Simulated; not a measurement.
# NiO4, PBE: a self-consistent calculation at fixed positions

Program: an electronic-structure code (development build), plane waves with its own PAW datasets. The system is an isolated atom, molecule or cluster in a periodic box.

## Input

Lengths are in Å, energies in eV and positions fractional. Keys for the starting density, mixing and convergence are left out.

```yaml
crystal:
  lattice:
    - [11.43379, 0.0, 0.0]
    - [0.0, 11.779999, 0.0]
    - [0.0, 0.0, 11.430912]
  atoms:
    - { symbol: Ni, position: [0.51485983, 0.489733368, 0.461438874], spin: 2 }
    - { symbol: O, position: [0.610310433, 0.378236766, 0.409120845] }
    - { symbol: O, position: [0.568446952, 0.621763234, 0.449964733] }
    - { symbol: O, position: [0.492071806, 0.456116114, 0.610212325] }
    - { symbol: O, position: [0.389689567, 0.479598786, 0.389787675] }
kpoints:
  mp_grid: { grid: [1, 1, 1], shift: [0.0, 0.0, 0.0] }
magnetization:
  spin_polarized: true
scf:
  occupations: { method: fermi_dirac }
hamiltonian:
  pseudopotentials: { kind: paw }
  xc: pbe
basis:
  ecutwfc: 420
```

## Result

- Free energy: -8095.4987 eV per cell, -1619.0997 eV per atom (its zero depends on the PAW datasets)
- Energy extrapolated to zero smearing: -8095.4524 eV per cell
- Valence electrons: 42
- k-points at the start of the run: 1
- Spin: collinear
- Total spin moment of the cell: about 1.9 μB

Electrons near each atom are the smooth valence density's integral over a sphere (radii in Å: Ni 1.38, O 0.95). The spheres may overlap, only waves up to 11 Å⁻¹ are summed, and the values aren't ionic charges. The spin moments are the program's own, from other spheres that don't overlap.

| Atom | Electrons | Spin moment, μB |
|---|---|---|
| Ni 1 | 19.51 | 0.46 |
| O 2 | 5.27 | 0.81 |
| O 3 | 5.39 | 0.56 |
| O 4 | 5.30 | -0.76 |
| O 5 | 5.41 | 0.54 |

Long-wave Fourier components of the smooth valence density, as its integral over the cell times exp(-iG·r), in electrons:

| h k l | d, Å | Re | Im |
|---|---|---|---|
| 0 1 0 | 11.780 | -37.4 | -3.49 |
| 1 0 0 | 11.434 | -37.6 | 3.78 |
| 0 0 1 | 11.431 | -36.5 | -9.18 |
| 1 1 0 | 8.205 | 34.1 | 0.64 |
| 1 -1 0 | 8.205 | 33.3 | -4.69 |
| 0 1 1 | 8.204 | 31.9 | 10.1 |
| 0 1 -1 | 8.204 | 33.2 | -5.29 |
| 1 0 1 | 8.084 | 33.8 | 3.34 |
| 1 0 -1 | 8.084 | 31.9 | -11.1 |
| 1 1 1 | 6.665 | -29.8 | -6.12 |
| 1 1 -1 | 6.665 | -29.7 | 7.22 |
| 1 -1 1 | 6.665 | -29.6 | -1.29 |
| 1 -1 -1 | 6.665 | -29.0 | 9.51 |
| 0 2 0 | 5.890 | 26.5 | 6.37 |

This state isn't known to be the ground state.
